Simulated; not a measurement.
# KSb, PBE with spin-orbit coupling: a self-consistent calculation at fixed positions

Program: an electronic-structure code (development build), plane waves with its own PAW datasets. The cell is a known structure type with other elements put in, then strained and with its atoms displaced. It was generated, and needn't be a real material.

## Input

Lengths are in Å, energies in eV and positions fractional. Keys for the starting density, mixing and convergence are left out.

```yaml
crystal:
  lattice:
    - [-0.065807, 3.305234, 3.236407]
    - [3.330878, -0.210159, 3.380759]
    - [3.326361, 3.445069, -0.205642]
  atoms:
    - { symbol: K, position: [0.996084, 0.078991, 0.990081] }
    - { symbol: Sb, position: [0.453355, 0.505619, 0.505651] }
kpoints:
  mp_grid: { grid: [5, 5, 5], shift: [0.0, 0.0, 0.5] }
magnetization:
  noncollinear: true
  spin_orbit: true
scf:
  occupations: { method: methfessel_paxton, width: 0.0371 }
hamiltonian:
  pseudopotentials: { kind: paw_fr }
  xc: pbe
basis:
  ecutwfc: 420
```

## Result

- Free energy: -8023.8686 eV per cell, -4011.9343 eV per atom (its zero depends on the PAW datasets)
- Energy extrapolated to zero smearing: -8023.8686 eV per cell
- Valence electrons: 24
- k-points at the start of the run: 63
- Spin: spinor wavefunctions, with every site's spin moment under 0.01 μB

Electrons near each atom are the smooth valence density's integral over a sphere (radii in Å: K 1.40, Sb 1.40). The spheres may overlap, only waves up to 11 Å⁻¹ are summed, and the values aren't ionic charges.

| Atom | Electrons |
|---|---|
| K 1 | 7.89 |
| Sb 2 | 12.98 |

Long-wave Fourier components of the smooth valence density, as its integral over the cell times exp(-iG·r), in electrons:

| h k l | d, Å | Re | Im |
|---|---|---|---|
| 0 1 0 | 4.075 | -5.41 | -2.60 |
| 0 0 1 | 4.070 | -4.66 | 0.78 |
| 1 0 0 | 3.860 | -4.07 | -2.91 |
| 1 1 1 | 3.760 | -4.70 | -4.69 |
| 1 0 1 | 3.466 | 15.2 | 3.00 |
| 1 1 0 | 3.398 | 14.4 | -0.02 |
| 0 1 1 | 3.361 | 14.6 | -2.99 |
| 0 1 -1 | 2.560 | 11.2 | -2.26 |
| 1 -1 0 | 2.440 | 10.4 | 4.36 |
| 1 0 -1 | 2.413 | 10.8 | 2.17 |
| 1 1 2 | 2.387 | 10.7 | -0.01 |
| 1 2 1 | 2.366 | 9.37 | -1.73 |
| 2 1 1 | 2.312 | 9.54 | 2.02 |
| 1 -1 1 | 2.151 | -3.25 | 0.04 |

A later search on this cell and these settings reached a state 18 meV per atom lower, so the state above isn't the ground state.
